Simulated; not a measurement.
# Cs2Sb2F6, r2SCAN: a self-consistent calculation at fixed positions

Program: an electronic-structure code (development build), plane waves with its own PAW datasets. The cell is a known structure type with other elements put in, at an estimated volume. It was generated, and needn't be a real material.

## Input

Lengths are in Å, energies in eV and positions fractional. Keys for the starting density, mixing and convergence are left out.

```yaml
crystal:
  lattice:
    - [3.445668, 1.989356, 5.405989]
    - [-3.445668, 1.989356, 5.405989]
    - [0.0, -3.978721, 5.405989]
  atoms:
    - { symbol: Cs, position: [0.2428, 0.2428, 0.2428] }
    - { symbol: Cs, position: [0.7428, 0.7428, 0.7428] }
    - { symbol: Sb, position: [0.9924, 0.9924, 0.9924] }
    - { symbol: Sb, position: [0.4924, 0.4924, 0.4924] }
    - { symbol: F, position: [0.7819, 0.6854, 0.2827] }
    - { symbol: F, position: [0.2827, 0.7819, 0.6854] }
    - { symbol: F, position: [0.6854, 0.2827, 0.7819] }
    - { symbol: F, position: [0.7827, 0.1854, 0.2819] }
    - { symbol: F, position: [0.1854, 0.2819, 0.7827] }
    - { symbol: F, position: [0.2819, 0.7827, 0.1854] }
kpoints:
  mp_grid: { grid: [3, 3, 3], shift: [0.0, 0.0, 0.0] }
magnetization:
  spin_polarized: false
scf:
  occupations: { method: fermi_dirac, width: 0.0115 }
  lower_state_search: "off"
hamiltonian:
  pseudopotentials: { kind: paw }
  xc: r2scan
basis:
  ecutwfc: 500
```

## Result

- Free energy: -29232.1986 eV per cell, -2923.2199 eV per atom (its zero depends on the PAW datasets)
- Energy extrapolated to zero smearing: -29232.1946 eV per cell
- Valence electrons: 90
- k-points at the start of the run: 6
- Spin: not polarised

Electrons near each atom are the smooth valence density's integral over a sphere (radii in Å: Cs 1.40, Sb 1.40, F 0.96). The spheres may overlap, only waves up to 11 Å⁻¹ are summed, and the values aren't ionic charges.

| Atom | Electrons |
|---|---|
| Cs 1 | 6.68 |
| Cs 2 | 6.68 |
| Sb 3 | 12.69 |
| Sb 4 | 12.69 |
| F 5 | 6.66 |
| F 6 | 6.66 |
| F 7 | 6.66 |
| F 8 | 6.66 |
| F 9 | 6.66 |
| F 10 | 6.66 |

Long-wave Fourier components of the smooth valence density, as its integral over the cell times exp(-iG·r), in electrons:

| h k l | d, Å | Re | Im |
|---|---|---|---|
| 0 1 1 | 4.807 | 23.8 | -3.95 |
| 1 0 1 | 4.807 | 23.8 | -3.95 |
| 1 1 0 | 4.807 | 23.8 | -3.95 |
| 0 1 -1 | 3.446 | 15.3 | 0.00 |
| 1 0 -1 | 3.446 | 15.3 | 0.00 |
| 1 -1 0 | 3.446 | 15.3 | 0.00 |
| 1 1 2 | 3.354 | 15.1 | 0.38 |
| 1 2 1 | 3.354 | 15.1 | 0.38 |
| 2 1 1 | 3.354 | 15.1 | 0.38 |
| 1 0 2 | 2.906 | -12.4 | -0.01 |
| 2 0 1 | 2.906 | 12.4 | 0.01 |
| 0 1 2 | 2.906 | 12.4 | 0.01 |
| 0 2 1 | 2.906 | -12.4 | -0.01 |
| 1 2 0 | 2.906 | 12.4 | 0.01 |

This state isn't known to be the ground state.
